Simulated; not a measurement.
# Ge4Ga2Nb10, PBE: a self-consistent calculation at fixed positions

Program: an electronic-structure code (development build), plane waves with its own PAW datasets. The cell is disordered. It was generated, and needn't be a real material.

## Input

Lengths are in Å, energies in eV and positions fractional. Keys for the starting density, mixing and convergence are left out.

```yaml
crystal:
  lattice:
    - [5.835565, -0.261076, -0.124452]
    - [0.576956, 6.39336, 0.133788]
    - [-0.620827, -0.136991, 6.99335]
  atoms:
    - { symbol: Ge, position: [0.891277, 0.611294, 0.118281] }
    - { symbol: Ge, position: [0.782951, 0.407891, 0.580359] }
    - { symbol: Ge, position: [0.24877, 0.481714, 0.130407] }
    - { symbol: Ge, position: [0.054908, 0.288292, 0.311395] }
    - { symbol: Ga, position: [0.437263, 0.165061, 0.43781] }
    - { symbol: Ga, position: [0.182184, 0.995619, 0.84684] }
    - { symbol: Nb, position: [0.580912, 0.627757, 0.319652] }
    - { symbol: Nb, position: [0.559603, 0.130016, 0.78613] }
    - { symbol: Nb, position: [0.849949, 0.997762, 0.487589] }
    - { symbol: Nb, position: [0.954499, 0.313781, 0.909678] }
    - { symbol: Nb, position: [0.903893, 0.715827, 0.779666] }
    - { symbol: Nb, position: [0.537272, 0.535032, 0.907311] }
    - { symbol: Nb, position: [0.211732, 0.407665, 0.629109] }
    - { symbol: Nb, position: [0.373436, 0.793425, 0.60888] }
    - { symbol: Nb, position: [0.663957, 0.208299, 0.165943] }
    - { symbol: Nb, position: [0.090601, 0.935762, 0.17712] }
kpoints:
  mp_grid: { grid: [3, 3, 3], shift: [0.5, 0.0, 0.0] }
magnetization:
  spin_polarized: false
scf:
  occupations: { method: fermi_dirac }
  lower_state_search: "off"
hamiltonian:
  pseudopotentials: { kind: paw }
  xc: pbe
basis:
  ecutwfc: 420
```

## Result

- Free energy: -70257.0736 eV per cell, -4391.0671 eV per atom (its zero depends on the PAW datasets)
- Energy extrapolated to zero smearing: -70256.8682 eV per cell
- Valence electrons: 212
- k-points at the start of the run: 14
- Spin: not polarised

Electrons near each atom are the smooth valence density's integral over a sphere (radii in Å: Ge 1.40, Ga 1.40, Nb 1.40). The spheres may overlap, only waves up to 11 Å⁻¹ are summed, and the values aren't ionic charges.

| Atom | Electrons |
|---|---|
| Ge 1 | 14.08 |
| Ge 2 | 13.69 |
| Ge 3 | 13.88 |
| Ge 4 | 13.96 |
| Ga 5 | 12.80 |
| Ga 6 | 12.83 |
| Nb 7 | 11.66 |
| Nb 8 | 11.84 |
| Nb 9 | 11.60 |
| Nb 10 | 12.08 |
| Nb 11 | 11.74 |
| Nb 12 | 11.85 |
| Nb 13 | 11.86 |
| Nb 14 | 11.62 |
| Nb 15 | 11.74 |
| Nb 16 | 11.58 |

Long-wave Fourier components of the smooth valence density, as its integral over the cell times exp(-iG·r), in electrons:

| h k l | d, Å | Re | Im |
|---|---|---|---|
| 0 0 1 | 6.981 | -0.34 | 0.39 |
| 0 1 0 | 6.414 | -17.9 | -21.1 |
| 1 0 0 | 5.802 | 12.3 | 3.24 |
| 0 1 -1 | 4.727 | -5.64 | 0.67 |
| 1 0 -1 | 4.721 | 13.8 | 4.42 |
| 0 1 1 | 4.719 | -18.3 | 15.4 |
| 1 1 0 | 4.401 | -0.49 | -8.19 |
| 1 0 1 | 4.242 | 14.9 | -10.1 |
| 1 -1 0 | 4.211 | -0.92 | -9.41 |
| 1 1 -1 | 3.872 | 0.62 | 2.10 |
| 1 -1 -1 | 3.736 | -8.20 | -0.76 |
| 1 1 1 | 3.590 | 10.6 | 2.81 |
| 0 0 2 | 3.490 | -11.1 | -7.00 |
| 1 -1 1 | 3.488 | 16.0 | -20.6 |

This state isn't known to be the ground state.
